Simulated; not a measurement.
# Na16F15O, r2SCAN: a self-consistent calculation at fixed positions

Program: an electronic-structure code (development build), plane waves with its own PAW datasets. The cell is a crystal's, with a point defect. It was generated, and needn't be a real material.

## Input

Lengths are in Å, energies in eV and positions fractional. Keys for the starting density, mixing and convergence are left out.

```yaml
crystal:
  lattice:
    - [-4.61351953, 4.61351953, 4.61351953]
    - [4.61351953, -4.61351953, 4.61351953]
    - [4.61351953, 4.61351953, -4.61351953]
  atoms:
    - { symbol: Na, position: [0.987003903, 0.987003903, 0.0] }
    - { symbol: Na, position: [0.987003903, 0.25, 0.737003903] }
    - { symbol: Na, position: [0.0, 0.5, 0.5] }
    - { symbol: Na, position: [0.0, 0.75, 0.25] }
    - { symbol: Na, position: [0.25, 0.987003903, 0.737003903] }
    - { symbol: Na, position: [0.25, 0.25, 0.5] }
    - { symbol: Na, position: [0.25, 0.512996097, 0.262996097] }
    - { symbol: Na, position: [0.25, 0.75, 0.0] }
    - { symbol: Na, position: [0.5, 0.0, 0.5] }
    - { symbol: Na, position: [0.512996097, 0.25, 0.262996097] }
    - { symbol: Na, position: [0.512996097, 0.512996097, 0.0] }
    - { symbol: Na, position: [0.5, 0.75, 0.75] }
    - { symbol: Na, position: [0.75, 0.0, 0.25] }
    - { symbol: Na, position: [0.75, 0.25, 0.0] }
    - { symbol: Na, position: [0.75, 0.5, 0.75] }
    - { symbol: Na, position: [0.75, 0.75, 0.5] }
    - { symbol: F, position: [0.5, 0.5, 0.5] }
    - { symbol: F, position: [0.5, 0.75, 0.25] }
    - { symbol: F, position: [0.5, 0.0, 0.0] }
    - { symbol: F, position: [0.5, 0.25, 0.75] }
    - { symbol: F, position: [0.75, 0.5, 0.25] }
    - { symbol: F, position: [0.75, 0.75, 0.0] }
    - { symbol: F, position: [0.75, 0.0, 0.75] }
    - { symbol: F, position: [0.75, 0.25, 0.5] }
    - { symbol: F, position: [0.0, 0.5, 0.0] }
    - { symbol: F, position: [0.0, 0.75, 0.75] }
    - { symbol: F, position: [0.0, 0.0, 0.5] }
    - { symbol: F, position: [0.0, 0.25, 0.25] }
    - { symbol: F, position: [0.25, 0.5, 0.75] }
    - { symbol: F, position: [0.25, 0.75, 0.5] }
    - { symbol: F, position: [0.25, 0.0, 0.25] }
    - { symbol: O, position: [0.25, 0.25, 0.0], spin: 1.0 }
kpoints:
  mp_grid: { grid: [3, 3, 3], shift: [0.5, 0.5, 0.5] }
magnetization:
  spin_polarized: true
scf:
  occupations: { method: fermi_dirac, width: 0.0788 }
hamiltonian:
  pseudopotentials: { kind: paw }
  xc: r2scan
basis:
  ecutwfc: 500
```

## Result

- Free energy: -36576.5456 eV per cell, -1143.0171 eV per atom (its zero depends on the PAW datasets)
- Energy extrapolated to zero smearing: -36576.5456 eV per cell
- Valence electrons: 255
- k-points at the start of the run: 14 (the crystal's symmetry wasn't imposed)
- Spin: collinear

Electrons near each atom are the smooth valence density's integral over a sphere (radii in Å: Na 1.40, F 0.96, O 0.95). The spheres may overlap, only waves up to 11 Å⁻¹ are summed, and the values aren't ionic charges. The spin moments are the program's own, from other spheres that don't overlap.

| Atom | Electrons | Spin moment, μB |
|---|---|---|
| Na 1 | 8.47 | 0.00 |
| Na 2 | 8.49 | 0.00 |
| Na 3 | 8.46 | 0.00 |
| Na 4 | 8.46 | 0.00 |
| Na 5 | 8.49 | 0.00 |
| Na 6 | 8.46 | 0.00 |
| Na 7 | 8.49 | 0.00 |
| Na 8 | 8.46 | 0.00 |
| Na 9 | 8.46 | 0.00 |
| Na 10 | 8.49 | 0.00 |
| Na 11 | 8.47 | 0.00 |
| Na 12 | 8.46 | 0.00 |
| Na 13 | 8.46 | 0.00 |
| Na 14 | 8.46 | 0.00 |
| Na 15 | 8.46 | 0.00 |
| Na 16 | 8.46 | 0.00 |
| F 17 | 6.75 | 0.00 |
| F 18 | 6.75 | 0.00 |
| F 19 | 6.75 | 0.00 |
| F 20 | 6.75 | 0.00 |
| F 21 | 6.75 | 0.00 |
| F 22 | 6.77 | 0.00 |
| F 23 | 6.75 | 0.00 |
| F 24 | 6.77 | 0.00 |
| F 25 | 6.75 | 0.00 |
| F 26 | 6.75 | 0.00 |
| F 27 | 6.75 | 0.00 |
| F 28 | 6.75 | 0.00 |
| F 29 | 6.75 | 0.00 |
| F 30 | 6.77 | 0.00 |
| F 31 | 6.75 | 0.00 |
| O 32 | 5.42 | 0.88 |

Long-wave Fourier components of the smooth valence density, as its integral over the cell times exp(-iG·r), in electrons:

| h k l | d, Å | Re | Im |
|---|---|---|---|
| 0 0 1 | 6.524 | -3.67 | 0.00 |
| 0 1 0 | 6.524 | 0.00 | 3.63 |
| 0 1 -1 | 6.524 | 0.00 | 3.63 |
| 1 0 0 | 6.524 | 0.00 | 3.63 |
| 1 0 -1 | 6.524 | 0.00 | 3.63 |
| 1 -1 0 | 6.524 | -3.67 | 0.00 |
| 1 1 -1 | 4.614 | 0.74 | 0.00 |
| 1 -1 1 | 4.614 | -0.95 | 0.00 |
| 1 -1 -1 | 4.614 | -0.95 | 0.00 |
| 0 1 1 | 3.767 | 0.00 | 3.29 |
| 0 1 -2 | 3.767 | 0.00 | 3.29 |
| 0 2 -1 | 3.767 | 3.17 | 0.00 |
| 1 0 1 | 3.767 | 0.00 | 3.28 |
| 1 0 -2 | 3.767 | 0.00 | 3.29 |

This state isn't known to be the ground state.
